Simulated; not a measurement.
# Tl3Ni3As, PBE with spin-orbit coupling: a self-consistent calculation at fixed positions

Program: an electronic-structure code (development build), plane waves with its own PAW datasets. The cell is a known structure type with other elements put in, at an estimated volume. It was generated, and needn't be a real material.

## Input

Lengths are in Å, energies in eV and positions fractional. Keys for the starting density, mixing and convergence are left out.

```yaml
crystal:
  lattice:
    - [4.541403, 2.621977, 2.176073]
    - [-4.541403, 2.621977, 2.176073]
    - [0.0, -5.243963, 2.176073]
  atoms:
    - { symbol: Tl, position: [0.2052, 0.2052, 0.5896] }
    - { symbol: Tl, position: [0.5896, 0.2052, 0.2052] }
    - { symbol: Tl, position: [0.2052, 0.5896, 0.2052] }
    - { symbol: Ni, position: [0.6532, 0.6532, 0.0376] }
    - { symbol: Ni, position: [0.0376, 0.6532, 0.6532] }
    - { symbol: Ni, position: [0.6532, 0.0376, 0.6532] }
    - { symbol: As, position: [0.745, 0.745, 0.745] }
kpoints:
  mp_grid: { grid: [4, 4, 4], shift: [0.0, 0.0, 0.0] }
magnetization:
  noncollinear: true
  spin_orbit: true
scf:
  occupations: { method: fermi_dirac }
hamiltonian:
  pseudopotentials: { kind: paw_fr }
  xc: pbe
basis:
  ecutwfc: 420
```

## Result

- Free energy: -56812.9723 eV per cell, -8116.1389 eV per atom (its zero depends on the PAW datasets)
- Energy extrapolated to zero smearing: -56812.8865 eV per cell
- Valence electrons: 108
- k-points at the start of the run: 13
- Spin: spinor wavefunctions, with every site's spin moment under 0.01 μB

Electrons near each atom are the smooth valence density's integral over a sphere (radii in Å: Tl 1.40, Ni 1.38, As 1.40). The spheres may overlap, only waves up to 11 Å⁻¹ are summed, and the values aren't ionic charges.

| Atom | Electrons |
|---|---|
| Tl 1 | 11.23 |
| Tl 2 | 11.23 |
| Tl 3 | 11.23 |
| Ni 4 | 17.60 |
| Ni 5 | 17.60 |
| Ni 6 | 17.60 |
| As 7 | 15.01 |

Long-wave Fourier components of the smooth valence density, as its integral over the cell times exp(-iG·r), in electrons:

| h k l | d, Å | Re | Im |
|---|---|---|---|
| 1 0 0 | 5.024 | -6.05 | 21.5 |
| 0 0 1 | 5.024 | -6.05 | 21.5 |
| 0 1 0 | 5.024 | -6.05 | 21.5 |
| 1 -1 0 | 4.541 | -0.20 | 0.00 |
| 1 0 -1 | 4.541 | -0.20 | 0.00 |
| 0 1 -1 | 4.541 | -0.20 | 0.00 |
| 1 -1 1 | 3.369 | 16.1 | 5.18 |
| 1 1 -1 | 3.369 | 16.1 | 5.18 |
| 1 -1 -1 | 3.369 | 16.1 | -5.18 |
| 1 0 1 | 3.015 | -26.9 | 21.6 |
| 0 1 1 | 3.015 | -26.9 | 21.6 |
| 1 1 0 | 3.015 | -26.9 | 21.6 |
| 0 1 -2 | 2.706 | -10.2 | -1.56 |
| 0 2 -1 | 2.706 | -10.2 | 1.56 |

This state isn't known to be the ground state.
